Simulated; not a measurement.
# Si2Os2Nd, r2SCAN: a self-consistent calculation at fixed positions

Program: an electronic-structure code (development build), plane waves with its own PAW datasets. The cell matches entry 1538246 of the Crystallography Open Database, at 1.009 times its volume per atom.

## Input

Lengths are in Å, energies in eV and positions fractional. Keys for the starting density, mixing and convergence are left out.

```yaml
crystal:
  lattice:
    - [-2.08808501, 2.08808501, 4.95423056]
    - [2.08808501, -2.08808501, 4.95423056]
    - [2.08808501, 2.08808501, -4.95423056]
  atoms:
    - { symbol: Si, position: [0.375, 0.375, 0.0] }
    - { symbol: Si, position: [0.625, 0.625, 0.0] }
    - { symbol: Os, position: [0.75, 0.25, 0.5], spin: 2.0 }
    - { symbol: Os, position: [0.25, 0.75, 0.5], spin: 2.0 }
    - { symbol: Nd, position: [0.0, 0.0, 0.0], spin: 3.0 }
kpoints:
  mp_grid: { grid: [5, 5, 6], shift: [0.5, 0.5, 0.5] }
magnetization:
  spin_polarized: true
scf:
  occupations: { method: gaussian, width: 0.0266 }
hamiltonian:
  pseudopotentials: { kind: paw }
  xc: r2scan
basis:
  ecutwfc: 500
```

## Result

- Free energy: -31422.3317 eV per cell, -6284.4663 eV per atom (its zero depends on the PAW datasets)
- Energy extrapolated to zero smearing: -31422.3312 eV per cell
- Valence electrons: 54
- k-points at the start of the run: 75 (the crystal's symmetry wasn't imposed)
- Spin: collinear
- Total spin moment of the cell: about 3.2 μB

Electrons near each atom are the smooth valence density's integral over a sphere (radii in Å: Si 1.40, Os 1.40, Nd 1.40). The spheres may overlap, only waves up to 11 Å⁻¹ are summed, and the values aren't ionic charges. The spin moments are the program's own, from other spheres that don't overlap.

| Atom | Electrons | Spin moment, μB |
|---|---|---|
| Si 1 | 4.01 | 0.00 |
| Si 2 | 4.01 | 0.00 |
| Os 3 | 15.09 | -0.01 |
| Os 4 | 15.09 | -0.01 |
| Nd 5 | 11.52 | 3.12 |

Long-wave Fourier components of the smooth valence density, as its integral over the cell times exp(-iG·r), in electrons:

| h k l | d, Å | Re | Im |
|---|---|---|---|
| 1 1 -1 | 4.954 | -15.7 | 0.00 |
| 0 1 0 | 3.848 | 5.88 | 0.00 |
| 0 1 -1 | 3.848 | 5.88 | 0.00 |
| 1 0 0 | 3.848 | 5.88 | 0.00 |
| 1 0 -1 | 3.848 | 5.88 | 0.00 |
| 0 0 1 | 2.953 | -9.50 | 0.00 |
| 1 -1 0 | 2.953 | -9.50 | 0.00 |
| 1 2 -2 | 2.591 | 6.22 | 0.00 |
| 1 2 -1 | 2.591 | 6.21 | 0.00 |
| 2 1 -2 | 2.591 | 6.21 | 0.00 |
| 2 1 -1 | 2.591 | 6.22 | 0.00 |
| 0 2 -1 | 2.537 | 20.0 | 0.00 |
| 1 1 0 | 2.537 | 20.0 | 0.00 |
| 1 1 -2 | 2.537 | 20.0 | 0.00 |

This state isn't known to be the ground state. An open f shell has many self-consistent states, and a run often ends in a higher one.
